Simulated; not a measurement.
# C2H6, PBE: a self-consistent calculation at fixed positions

Program: an electronic-structure code (development build), plane waves with its own PAW datasets. The system is an isolated atom, molecule or cluster in a periodic box.

## Input

Lengths are in Å, energies in eV and positions fractional. Keys for the starting density, mixing and convergence are left out.

```yaml
crystal:
  lattice:
    - [8.952025, 0.0, 0.0]
    - [0.0, 9.426809, 0.0]
    - [0.0, 0.0, 9.196556]
  atoms:
    - { symbol: C, position: [0.50891218, 0.576391568, 0.504680304] }
    - { symbol: C, position: [0.497648652, 0.415306094, 0.481538405] }
    - { symbol: H, position: [0.582983262, 0.627430588, 0.429747766] }
    - { symbol: H, position: [0.556968624, 0.591713008, 0.618102642] }
    - { symbol: H, position: [0.392329153, 0.624766842, 0.504326628] }
    - { symbol: H, position: [0.450294629, 0.372569412, 0.57458447] }
    - { symbol: H, position: [0.439323834, 0.402050992, 0.381897358] }
    - { symbol: H, position: [0.607670847, 0.378239297, 0.460909673] }
kpoints:
  mp_grid: { grid: [1, 1, 1], shift: [0.0, 0.0, 0.0] }
magnetization:
  spin_polarized: false
scf:
  occupations: { method: fermi_dirac }
  lower_state_search: "off"
hamiltonian:
  pseudopotentials: { kind: paw }
  xc: pbe
basis:
  ecutwfc: 420
```

## Result

- Free energy: -598.5476 eV per cell, -74.8184 eV per atom (its zero depends on the PAW datasets)
- Energy extrapolated to zero smearing: -598.5476 eV per cell
- Valence electrons: 14
- k-points at the start of the run: 1
- Spin: not polarised

Electrons near each atom are the smooth valence density's integral over a sphere (radii in Å: C 1.06, H 0.66). The spheres may overlap, only waves up to 11 Å⁻¹ are summed, and the values aren't ionic charges.

| Atom | Electrons |
|---|---|
| C 1 | 4.54 |
| C 2 | 4.74 |
| H 3 | 0.90 |
| H 4 | 0.83 |
| H 5 | 0.82 |
| H 6 | 0.95 |
| H 7 | 0.92 |
| H 8 | 0.92 |

Long-wave Fourier components of the smooth valence density, as its integral over the cell times exp(-iG·r), in electrons:

| h k l | d, Å | Re | Im |
|---|---|---|---|
| 0 1 0 | 9.427 | -10.9 | -0.18 |
| 0 0 1 | 9.197 | -12.6 | -0.50 |
| 1 0 0 | 8.952 | -12.5 | 0.31 |
| 0 1 1 | 6.583 | 9.22 | 0.52 |
| 0 1 -1 | 6.583 | 10.4 | -0.23 |
| 1 1 0 | 6.491 | 9.59 | -0.02 |
| 1 -1 0 | 6.491 | 10.0 | -0.47 |
| 1 0 1 | 6.415 | 11.3 | 0.14 |
| 1 0 -1 | 6.415 | 11.3 | -0.68 |
| 1 1 1 | 5.303 | -8.19 | -0.29 |
| 1 1 -1 | 5.303 | -9.29 | 0.36 |
| 1 -1 1 | 5.303 | -9.38 | 0.11 |
| 1 -1 -1 | 5.303 | -8.47 | 0.69 |
| 0 2 0 | 4.713 | 3.98 | 0.20 |

This state isn't known to be the ground state.
